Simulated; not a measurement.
# Zr8O16, PBEsol +U: a self-consistent calculation at fixed positions

Program: an electronic-structure code (development build), plane waves with its own PAW datasets. The cell is a crystal's, with a point defect. It was generated, and needn't be a real material.

## Input

Lengths are in Å, energies in eV and positions fractional. Keys for the starting density, mixing and convergence are left out.

```yaml
crystal:
  lattice:
    - [0.0, 5.07590798, 5.07590798]
    - [5.07590798, 0.0, 5.07590798]
    - [5.07590798, 5.07590798, 0.0]
  atoms:
    - { symbol: Zr, position: [0.007406263, 0.007406263, 0.007406263] }
    - { symbol: Zr, position: [0.007406263, 0.007406263, 0.47778121] }
    - { symbol: Zr, position: [0.007406263, 0.47778121, 0.007406263] }
    - { symbol: Zr, position: [0.0, 0.5, 0.5] }
    - { symbol: Zr, position: [0.47778121, 0.007406263, 0.007406263] }
    - { symbol: Zr, position: [0.5, 0.0, 0.5] }
    - { symbol: Zr, position: [0.5, 0.5, 0.0] }
    - { symbol: Zr, position: [0.5, 0.5, 0.5] }
    - { symbol: O, position: [0.125, 0.125, 0.125] }
    - { symbol: O, position: [0.125, 0.125, 0.625] }
    - { symbol: O, position: [0.125, 0.625, 0.125] }
    - { symbol: O, position: [0.125, 0.625, 0.625] }
    - { symbol: O, position: [0.625, 0.125, 0.125] }
    - { symbol: O, position: [0.625, 0.125, 0.625] }
    - { symbol: O, position: [0.625, 0.625, 0.125] }
    - { symbol: O, position: [0.625, 0.625, 0.625] }
    - { symbol: O, position: [0.375, 0.375, 0.375] }
    - { symbol: O, position: [0.375, 0.375, 0.875] }
    - { symbol: O, position: [0.375, 0.875, 0.375] }
    - { symbol: O, position: [0.375, 0.875, 0.875] }
    - { symbol: O, position: [0.875, 0.375, 0.375] }
    - { symbol: O, position: [0.875, 0.375, 0.875] }
    - { symbol: O, position: [0.875, 0.875, 0.375] }
    - { symbol: O, position: [0.875, 0.875, 0.875], spin: 1.0 }
kpoints:
  mp_grid: { grid: [3, 3, 3], shift: [0.0, 0.0, 0.0] }
magnetization:
  spin_polarized: true
scf:
  occupations: { method: gaussian, width: 0.0227 }
hamiltonian:
  pseudopotentials: { kind: paw }
  xc: pbesol
  hubbard:
    projectors: all-electron-ortho-atomic
    sites: [{ species: O, l: p, u_eff: 8.3 }]
basis:
  ecutwfc: 420
total_charge: 1
```

## Result

- Free energy: -42002.8172 eV per cell, -1750.1174 eV per atom (its zero depends on the PAW datasets)
- Energy extrapolated to zero smearing: -42002.8172 eV per cell
- Valence electrons: 191
- k-points at the start of the run: 14 (the crystal's symmetry wasn't imposed)
- Spin: collinear
- Total spin moment of the cell: about 1.0 μB

Electrons near each atom are the smooth valence density's integral over a sphere (radii in Å: Zr 1.40, O 0.95). The spheres may overlap, only waves up to 11 Å⁻¹ are summed, and the values aren't ionic charges. The spin moments are the program's own, from other spheres that don't overlap.

| Atom | Electrons | Spin moment, μB |
|---|---|---|
| Zr 1 | 10.04 | 0.00 |
| Zr 2 | 10.04 | 0.00 |
| Zr 3 | 10.04 | 0.00 |
| Zr 4 | 9.97 | 0.00 |
| Zr 5 | 10.04 | 0.00 |
| Zr 6 | 9.97 | 0.00 |
| Zr 7 | 9.97 | 0.00 |
| Zr 8 | 9.97 | 0.00 |
| O 9 | 6.01 | 0.01 |
| O 10 | 5.87 | 0.00 |
| O 11 | 5.87 | 0.00 |
| O 12 | 5.86 | 0.06 |
| O 13 | 5.86 | 0.06 |
| O 14 | 5.87 | 0.00 |
| O 15 | 5.87 | 0.00 |
| O 16 | 5.89 | 0.00 |
| O 17 | 5.88 | 0.01 |
| O 18 | 5.90 | 0.00 |
| O 19 | 5.90 | 0.00 |
| O 20 | 5.90 | 0.00 |
| O 21 | 5.90 | 0.00 |
| O 22 | 5.90 | 0.00 |
| O 23 | 5.90 | 0.00 |
| O 24 | 5.56 | 0.82 |

Long-wave Fourier components of the smooth valence density, as its integral over the cell times exp(-iG·r), in electrons:

| h k l | d, Å | Re | Im |
|---|---|---|---|
| 0 1 0 | 5.861 | -0.14 | -2.67 |
| 1 0 0 | 5.861 | -0.14 | -2.67 |
| 1 1 1 | 5.861 | 0.14 | -2.67 |
| 0 0 1 | 5.861 | -0.14 | -2.67 |
| 0 1 1 | 5.076 | 0.00 | -3.25 |
| 1 0 1 | 5.076 | 0.00 | -3.37 |
| 1 1 0 | 5.076 | 0.00 | -3.37 |
| 0 1 -1 | 3.589 | -0.15 | 0.00 |
| 2 1 1 | 3.589 | 0.15 | 0.00 |
| 0 2 1 | 3.061 | -0.13 | -0.65 |
| 1 2 2 | 3.061 | -0.13 | 0.65 |
| 2 0 1 | 3.061 | -0.03 | -0.75 |
| 2 1 2 | 3.061 | -0.03 | 0.75 |
| 2 2 1 | 3.061 | -0.03 | 0.75 |

This state isn't known to be the ground state.
